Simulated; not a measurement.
# Os8Pt3S2, a composed functional: a self-consistent calculation at fixed positions

Program: an electronic-structure code (development build), plane waves with its own PAW datasets. The cell is a known structure type with other elements put in, at an estimated volume. It was generated, and needn't be a real material.

## Input

Lengths are in Å, energies in eV and positions fractional. Keys for the starting density, mixing and convergence are left out.

```yaml
crystal:
  lattice:
    - [3.331626, 5.770543, 0.0]
    - [-3.331626, 5.770543, 0.0]
    - [0.0, -3.847028, 5.521886]
  atoms:
    - { symbol: Os, position: [0.886, 0.44, 0.212] }
    - { symbol: Os, position: [0.886, 0.886, 0.212] }
    - { symbol: Os, position: [0.44, 0.886, 0.212] }
    - { symbol: Os, position: [0.114, 0.56, 0.788] }
    - { symbol: Os, position: [0.56, 0.114, 0.788] }
    - { symbol: Os, position: [0.114, 0.114, 0.788] }
    - { symbol: Os, position: [0.397, 0.397, 0.191] }
    - { symbol: Os, position: [0.603, 0.603, 0.809] }
    - { symbol: Pt, position: [0.5, 0.5, 0.0] }
    - { symbol: Pt, position: [0.0, 0.5, 0.0] }
    - { symbol: Pt, position: [0.5, 0.0, 0.0] }
    - { symbol: S, position: [0.145, 0.145, 0.435] }
    - { symbol: S, position: [0.855, 0.855, 0.565] }
kpoints:
  mp_grid: { grid: [4, 4, 3], shift: [0.0, 0.0, 0.5] }
magnetization:
  spin_polarized: false
scf:
  occupations: { method: fermi_dirac }
  lower_state_search: "off"
hamiltonian:
  pseudopotentials: { kind: paw }
  xc: { exchange: b88, correlation: pbe }
basis:
  ecutwfc: 420
```

## Result

- Free energy: -130839.1178 eV per cell, -10064.5475 eV per atom (its zero depends on the PAW datasets)
- Energy extrapolated to zero smearing: -130838.8302 eV per cell
- Valence electrons: 194
- k-points at the start of the run: 17
- Spin: not polarised

Electrons near each atom are the smooth valence density's integral over a sphere (radii in Å: Os 1.40, Pt 1.40, S 1.32). The spheres may overlap, only waves up to 11 Å⁻¹ are summed, and the values aren't ionic charges.

| Atom | Electrons |
|---|---|
| Os 1 | 15.62 |
| Os 2 | 15.62 |
| Os 3 | 15.62 |
| Os 4 | 15.62 |
| Os 5 | 15.62 |
| Os 6 | 15.62 |
| Os 7 | 15.91 |
| Os 8 | 15.91 |
| Pt 9 | 19.56 |
| Pt 10 | 19.56 |
| Pt 11 | 19.56 |
| S 12 | 5.56 |
| S 13 | 5.56 |

Long-wave Fourier components of the smooth valence density, as its integral over the cell times exp(-iG·r), in electrons:

| h k l | d, Å | Re | Im |
|---|---|---|---|
| 0 0 1 | 5.522 | 65.9 | 0.00 |
| 0 1 0 | 5.449 | -15.4 | 0.00 |
| 1 0 0 | 5.449 | -15.4 | 0.00 |
| 1 1 -1 | 5.449 | -15.4 | 0.00 |
| 0 1 -1 | 4.735 | -29.2 | 0.00 |
| 1 0 -1 | 4.735 | -29.2 | 0.00 |
| 1 1 0 | 4.735 | -29.2 | 0.00 |
| 1 1 -2 | 3.365 | -12.9 | 0.00 |
| 0 1 1 | 3.365 | -12.9 | 0.00 |
| 1 0 1 | 3.365 | -12.9 | 0.00 |
| 1 2 -1 | 3.332 | -3.45 | 0.00 |
| 2 1 -1 | 3.332 | -3.45 | 0.00 |
| 1 -1 0 | 3.332 | -3.45 | 0.00 |
| 0 1 -2 | 2.873 | -10.3 | 0.00 |

This state isn't known to be the ground state.
